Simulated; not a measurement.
# Cr2F6, r2SCAN +U: a self-consistent calculation at fixed positions

Program: an electronic-structure code (development build), plane waves with its own PAW datasets. The cell matches entry 2102655 of the Crystallography Open Database, at 1.031 times its volume per atom.

## Input

Lengths are in Å, energies in eV and positions fractional. Keys for the starting density, mixing and convergence are left out.

```yaml
crystal:
  lattice:
    - [2.41771309, 1.39586812, 4.45789721]
    - [-2.41771309, 1.39586812, 4.45789721]
    - [0.0, -2.79173624, 4.45789721]
  atoms:
    - { symbol: Cr, position: [0.0, 0.0, 0.0], spin: 3.0 }
    - { symbol: Cr, position: [0.5, 0.5, 0.5], spin: -3.0 }
    - { symbol: F, position: [0.8919, 0.6081, 0.25] }
    - { symbol: F, position: [0.25, 0.8919, 0.6081] }
    - { symbol: F, position: [0.6081, 0.25, 0.8919] }
    - { symbol: F, position: [0.1081, 0.3919, 0.75] }
    - { symbol: F, position: [0.75, 0.1081, 0.3919] }
    - { symbol: F, position: [0.3919, 0.75, 0.1081] }
kpoints:
  mp_grid: { grid: [5, 5, 5], shift: [0.0, 0.0, 0.0] }
magnetization:
  spin_polarized: true
scf:
  occupations: { method: cold, width: 0.0918 }
hamiltonian:
  pseudopotentials: { kind: paw }
  xc: r2scan
  hubbard:
    projectors: all-electron-ortho-atomic
    sites: [{ species: Cr, l: d, u_eff: 2.08 }]
basis:
  ecutwfc: 500
```

## Result

- Free energy: -11629.3332 eV per cell, -1453.6667 eV per atom (its zero depends on the PAW datasets)
- Energy extrapolated to zero smearing: -11629.3332 eV per cell
- Valence electrons: 70
- k-points at the start of the run: 23
- Spin: collinear
- Total spin moment of the cell: about 0.0 μB

Electrons near each atom are the smooth valence density's integral over a sphere (radii in Å: Cr 1.40, F 0.96). The spheres may overlap, only waves up to 11 Å⁻¹ are summed, and the values aren't ionic charges. The spin moments are the program's own, from other spheres that don't overlap.

| Atom | Electrons | Spin moment, μB |
|---|---|---|
| Cr 1 | 14.12 | 2.41 |
| Cr 2 | 14.12 | -2.41 |
| F 3 | 6.80 | 0.00 |
| F 4 | 6.80 | 0.00 |
| F 5 | 6.80 | 0.00 |
| F 6 | 6.80 | 0.00 |
| F 7 | 6.80 | 0.00 |
| F 8 | 6.80 | 0.00 |

Long-wave Fourier components of the smooth valence density, as its integral over the cell times exp(-iG·r), in electrons:

| h k l | d, Å | Re | Im |
|---|---|---|---|
| 0 1 1 | 3.549 | 23.0 | 0.00 |
| 1 1 0 | 3.549 | 23.0 | 0.00 |
| 1 0 1 | 3.549 | 23.0 | 0.00 |
| 1 1 2 | 2.613 | 14.1 | 0.00 |
| 1 2 1 | 2.613 | 14.1 | 0.00 |
| 2 1 1 | 2.613 | 14.1 | 0.00 |
| 0 1 -1 | 2.418 | 1.79 | 0.00 |
| 1 0 -1 | 2.418 | 1.79 | 0.00 |
| 1 -1 0 | 2.418 | 1.79 | 0.00 |
| 2 2 2 | 2.229 | -12.0 | 0.00 |
| 0 1 2 | 2.125 | 21.6 | 0.00 |
| 0 2 1 | 2.125 | -21.6 | 0.00 |
| 1 0 2 | 2.125 | -21.6 | 0.00 |
| 1 2 0 | 2.125 | 21.6 | 0.00 |

This state isn't known to be the ground state.
